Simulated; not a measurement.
# Ga2Sb2Li2, ωPBEh: a self-consistent calculation at fixed positions

Program: an electronic-structure code (development build), plane waves with its own PAW datasets. The cell is a known structure type with other elements put in, at an estimated volume. It was generated, and needn't be a real material.

## Input

Lengths are in Å, energies in eV and positions fractional. Keys for the starting density, mixing and convergence are left out.

```yaml
crystal:
  lattice:
    - [4.484028, 0.0, 0.0]
    - [-2.242014, 3.883287, 0.0]
    - [0.0, 0.0, 7.285069]
  atoms:
    - { symbol: Ga, position: [0.3333, 0.6667, 0.059] }
    - { symbol: Ga, position: [0.6666, 0.3333, 0.559] }
    - { symbol: Sb, position: [0.3333, 0.6667, 0.444] }
    - { symbol: Sb, position: [0.6666, 0.3333, 0.944] }
    - { symbol: Li, position: [0.0, 0.0, 0.247] }
    - { symbol: Li, position: [0.0, 0.0, 0.747] }
kpoints:
  mp_grid: { grid: [3, 3, 2], shift: [0, 0, 0] }
magnetization:
  spin_polarized: false
scf:
  occupations: { method: fermi_dirac, width: 0.0261 }
hamiltonian:
  pseudopotentials: { kind: paw }
  xc: wpbeh
basis:
  ecutwfc: 420
```

## Result

The hybrid ran on the mesh above. Its free energy and density were then corrected to a 5×5×3 mesh, by adding the change that a PBE run showed between the two meshes.

- Free energy: -20948.6888 eV per cell, -3491.4481 eV per atom (its zero depends on the PAW datasets)
- Valence electrons: 62
- k-points at the start of the run: 8
- Spin: not polarised

Electrons near each atom are the smooth valence density's integral over a sphere (radii in Å: Ga 1.40, Sb 1.40, Li 1.40). The spheres may overlap, only waves up to 11 Å⁻¹ are summed, and the values aren't ionic charges.

| Atom | Electrons |
|---|---|
| Ga 1 | 12.01 |
| Ga 2 | 12.01 |
| Sb 3 | 13.20 |
| Sb 4 | 13.20 |
| Li 5 | 2.53 |
| Li 6 | 2.53 |

Long-wave Fourier components of the smooth valence density, as its integral over the cell times exp(-iG·r), in electrons:

| h k l | d, Å | Re | Im |
|---|---|---|---|
| 0 1 0 | 3.883 | -16.8 | 0.00 |
| 1 0 0 | 3.883 | -16.8 | -0.01 |
| 1 -1 0 | 3.883 | -16.8 | -0.01 |
| 0 0 2 | 3.643 | 26.4 | -0.32 |
| 0 1 1 | 3.427 | 12.0 | -0.32 |
| 0 1 -1 | 3.427 | -12.0 | -0.32 |
| 1 0 1 | 3.427 | -12.0 | 0.32 |
| 1 0 -1 | 3.427 | 12.0 | 0.33 |
| 1 -1 1 | 3.427 | 12.0 | -0.32 |
| 1 -1 -1 | 3.427 | -12.0 | -0.33 |
| 0 1 2 | 2.657 | -15.6 | 0.47 |
| 0 1 -2 | 2.657 | -15.6 | -0.47 |
| 1 0 2 | 2.657 | -15.6 | 0.47 |
| 1 0 -2 | 2.657 | -15.6 | -0.48 |

This state isn't known to be the ground state.
